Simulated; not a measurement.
# Ni4Ga12, r2SCAN +U: a self-consistent calculation at fixed positions

Program: an electronic-structure code (development build), plane waves with its own PAW datasets. The cell is a known structure type with other elements put in, then strained and with its atoms displaced. It was generated, and needn't be a real material.

## Input

Lengths are in Å, energies in eV and positions fractional. Keys for the starting density, mixing and convergence are left out.

```yaml
crystal:
  lattice:
    - [6.52541, -0.010004, -0.051313]
    - [-0.010004, 6.357199, 0.057932]
    - [-0.053163, 0.06002, 6.556965]
  atoms:
    - { symbol: Ni, position: [0.338221, 0.345953, 0.004867] }
    - { symbol: Ni, position: [0.160696, 0.84509, 0.500063] }
    - { symbol: Ni, position: [0.662503, 0.662989, 0.001439] }
    - { symbol: Ni, position: [0.841452, 0.15604, 0.503803] }
    - { symbol: Ga, position: [0.00114, 0.499048, 0.998322] }
    - { symbol: Ga, position: [0.001621, 0.492942, 0.499162] }
    - { symbol: Ga, position: [0.499996, 0.005261, 0.503206] }
    - { symbol: Ga, position: [0.495407, 0.991811, 0.003215] }
    - { symbol: Ga, position: [0.157658, 0.153232, 0.26436] }
    - { symbol: Ga, position: [0.347703, 0.653357, 0.763311] }
    - { symbol: Ga, position: [0.848256, 0.857489, 0.266885] }
    - { symbol: Ga, position: [0.657411, 0.338392, 0.763044] }
    - { symbol: Ga, position: [0.651245, 0.349473, 0.2339] }
    - { symbol: Ga, position: [0.850777, 0.846098, 0.732158] }
    - { symbol: Ga, position: [0.349978, 0.65785, 0.238093] }
    - { symbol: Ga, position: [0.157774, 0.147881, 0.734084] }
kpoints:
  mp_grid: { grid: [3, 3, 3], shift: [0.5, 0.5, 0.0] }
magnetization:
  spin_polarized: false
scf:
  occupations: { method: cold, width: 0.1793 }
  lower_state_search: "off"
hamiltonian:
  pseudopotentials: { kind: paw }
  xc: r2scan
  hubbard:
    projectors: all-electron-ortho-atomic
    sites: [{ species: Ni, l: d, u_eff: 1.77 }]
basis:
  ecutwfc: 500
```

## Result

- Free energy: -68863.1243 eV per cell, -4303.9453 eV per atom (its zero depends on the PAW datasets)
- Energy extrapolated to zero smearing: -68863.1268 eV per cell
- Valence electrons: 228
- k-points at the start of the run: 14
- Spin: not polarised

Electrons near each atom are the smooth valence density's integral over a sphere (radii in Å: Ni 1.38, Ga 1.40). The spheres may overlap, only waves up to 11 Å⁻¹ are summed, and the values aren't ionic charges.

| Atom | Electrons |
|---|---|
| Ni 1 | 17.97 |
| Ni 2 | 18.00 |
| Ni 3 | 17.96 |
| Ni 4 | 18.01 |
| Ga 5 | 11.90 |
| Ga 6 | 11.94 |
| Ga 7 | 11.93 |
| Ga 8 | 11.99 |
| Ga 9 | 12.00 |
| Ga 10 | 11.99 |
| Ga 11 | 11.99 |
| Ga 12 | 11.93 |
| Ga 13 | 11.99 |
| Ga 14 | 11.99 |
| Ga 15 | 11.98 |
| Ga 16 | 12.00 |

Eigenvalues of the Hubbard occupation matrices (for one spin):

- Ni 1 3d: 0.86 0.88 0.89 0.91 0.94
- Ni 2 3d: 0.86 0.88 0.89 0.91 0.94
- Ni 3 3d: 0.86 0.88 0.89 0.91 0.94
- Ni 4 3d: 0.86 0.88 0.89 0.91 0.94

Long-wave Fourier components of the smooth valence density, as its integral over the cell times exp(-iG·r), in electrons:

| h k l | d, Å | Re | Im |
|---|---|---|---|
| 0 0 1 | 6.556 | -0.79 | -0.20 |
| 1 0 0 | 6.525 | 0.12 | -0.97 |
| 0 1 0 | 6.356 | 2.10 | -0.17 |
| 1 0 -1 | 4.662 | -37.8 | -1.26 |
| 0 1 1 | 4.606 | -39.7 | 1.98 |
| 1 0 1 | 4.588 | -39.0 | 1.12 |
| 1 -1 0 | 4.560 | 3.49 | 1.03 |
| 1 1 0 | 4.546 | 3.84 | -0.73 |
| 0 1 -1 | 4.522 | -39.5 | 0.90 |
| 1 -1 -1 | 3.786 | 36.2 | 2.44 |
| 1 1 1 | 3.739 | -38.3 | -0.07 |
| 1 1 -1 | 3.732 | -37.9 | -0.78 |
| 1 -1 1 | 3.701 | 37.0 | -0.96 |
| 0 0 2 | 3.278 | 20.3 | -2.79 |

This state isn't known to be the ground state.
